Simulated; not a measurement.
# Dy2Pt4, PBE: a self-consistent calculation at fixed positions

Program: an electronic-structure code (development build), plane waves with its own PAW datasets. The cell is a known structure type with other elements put in, then strained and with its atoms displaced. It was generated, and needn't be a real material.

## Input

Lengths are in Å, energies in eV and positions fractional. Keys for the starting density, mixing and convergence are left out.

```yaml
crystal:
  lattice:
    - [-0.06433, 3.735409, 3.700261]
    - [3.715144, 0.015522, 3.62041]
    - [3.80104, 3.741454, -0.070374]
  atoms:
    - { symbol: Dy, position: [0.024318, 0.984476, 7.2e-05] }
    - { symbol: Dy, position: [0.177443, 0.254539, 0.250209] }
    - { symbol: Pt, position: [0.66811, 0.623627, 0.571345] }
    - { symbol: Pt, position: [0.141107, 0.631175, 0.644158] }
    - { symbol: Pt, position: [0.628814, 0.590067, 0.183316] }
    - { symbol: Pt, position: [0.656841, 0.124779, 0.64417] }
kpoints:
  mp_grid: { grid: [4, 4, 4], shift: [0.5, 0.0, 0.5] }
magnetization:
  spin_polarized: false
scf:
  occupations: { method: fermi_dirac }
  lower_state_search: "off"
hamiltonian:
  pseudopotentials: { kind: paw }
  xc: pbe
basis:
  ecutwfc: 420
```

## Result

- Free energy: -71298.6438 eV per cell, -11883.1073 eV per atom (its zero depends on the PAW datasets)
- Energy extrapolated to zero smearing: -71297.9081 eV per cell
- Valence electrons: 112
- k-points at the start of the run: 32
- Spin: not polarised

Electrons near each atom are the smooth valence density's integral over a sphere (radii in Å: Dy 1.40, Pt 1.40). The spheres may overlap, only waves up to 11 Å⁻¹ are summed, and the values aren't ionic charges.

| Atom | Electrons |
|---|---|
| Dy 1 | 18.07 |
| Dy 2 | 18.26 |
| Pt 3 | 17.52 |
| Pt 4 | 17.30 |
| Pt 5 | 17.54 |
| Pt 6 | 17.44 |

Long-wave Fourier components of the smooth valence density, as its integral over the cell times exp(-iG·r), in electrons:

| h k l | d, Å | Re | Im |
|---|---|---|---|
| 0 0 1 | 4.378 | -8.60 | -0.33 |
| 1 0 0 | 4.369 | 6.99 | 6.77 |
| 1 1 1 | 4.270 | -17.6 | 2.61 |
| 0 1 0 | 4.247 | -6.18 | 3.53 |
| 0 1 1 | 3.788 | 5.69 | 2.55 |
| 1 0 1 | 3.731 | 5.82 | -9.24 |
| 1 1 0 | 3.693 | 4.74 | -6.49 |
| 1 0 -1 | 2.699 | 20.7 | -6.41 |
| 1 1 2 | 2.666 | 22.5 | -2.45 |
| 1 -1 0 | 2.650 | 20.8 | 0.08 |
| 2 1 1 | 2.628 | 17.7 | 5.19 |
| 0 1 -1 | 2.621 | 23.8 | -7.84 |
| 1 2 1 | 2.593 | 21.6 | 4.72 |
| 0 1 2 | 2.305 | 19.1 | 20.9 |

This state isn't known to be the ground state.
